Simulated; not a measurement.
# SnO6, r2SCAN: a self-consistent calculation at fixed positions

Program: an electronic-structure code (development build), plane waves with its own PAW datasets. The system is an isolated atom, molecule or cluster in a periodic box.

## Input

Lengths are in Å, energies in eV and positions fractional. Keys for the starting density, mixing and convergence are left out.

```yaml
crystal:
  lattice:
    - [12.085423, 0.0, 0.0]
    - [0.0, 12.123715, 0.0]
    - [0.0, 0.0, 11.845711]
  atoms:
    - { symbol: Sn, position: [0.491115787, 0.51168658, 0.499838656] }
    - { symbol: O, position: [0.562377994, 0.460857837, 0.348040328] }
    - { symbol: O, position: [0.658862967, 0.54312422, 0.555035283] }
    - { symbol: O, position: [0.547728065, 0.340059573, 0.533550994] }
    - { symbol: O, position: [0.341137033, 0.457700886, 0.455165763] }
    - { symbol: O, position: [0.464401311, 0.659940427, 0.460847078] }
    - { symbol: O, position: [0.43461349, 0.548983103, 0.651959672] }
kpoints:
  mp_grid: { grid: [1, 1, 1], shift: [0.0, 0.0, 0.0] }
magnetization:
  spin_polarized: false
scf:
  occupations: { method: fermi_dirac }
  lower_state_search: "off"
hamiltonian:
  pseudopotentials: { kind: paw }
  xc: r2scan
basis:
  ecutwfc: 500
```

## Result

- Free energy: -9420.9984 eV per cell, -1345.8569 eV per atom (its zero depends on the PAW datasets)
- Energy extrapolated to zero smearing: -9420.6263 eV per cell
- Valence electrons: 50
- k-points at the start of the run: 1
- Spin: not polarised

Electrons near each atom are the smooth valence density's integral over a sphere (radii in Å: Sn 1.40, O 0.95). The spheres may overlap, only waves up to 11 Å⁻¹ are summed, and the values aren't ionic charges.

| Atom | Electrons |
|---|---|
| Sn 1 | 12.88 |
| O 2 | 5.23 |
| O 3 | 5.20 |
| O 4 | 5.17 |
| O 5 | 5.30 |
| O 6 | 5.38 |
| O 7 | 5.30 |

Long-wave Fourier components of the smooth valence density, as its integral over the cell times exp(-iG·r), in electrons:

| h k l | d, Å | Re | Im |
|---|---|---|---|
| 0 1 0 | 12.124 | -42.2 | 1.37 |
| 1 0 0 | 12.085 | -41.7 | -0.43 |
| 0 0 1 | 11.846 | -42.6 | 0.14 |
| 1 1 0 | 8.559 | 36.0 | -0.82 |
| 1 -1 0 | 8.559 | 33.4 | 1.94 |
| 0 1 1 | 8.473 | 34.2 | -1.25 |
| 0 1 -1 | 8.473 | 36.9 | -0.96 |
| 1 0 1 | 8.460 | 35.5 | 0.54 |
| 1 0 -1 | 8.460 | 35.4 | 0.38 |
| 1 1 1 | 6.938 | -29.3 | 0.59 |
| 1 1 -1 | 6.938 | -30.3 | 0.51 |
| 1 -1 1 | 6.938 | -29.3 | -1.88 |
| 1 -1 -1 | 6.938 | -27.2 | -1.62 |
| 0 2 0 | 6.062 | 25.6 | -2.34 |

This state isn't known to be the ground state.
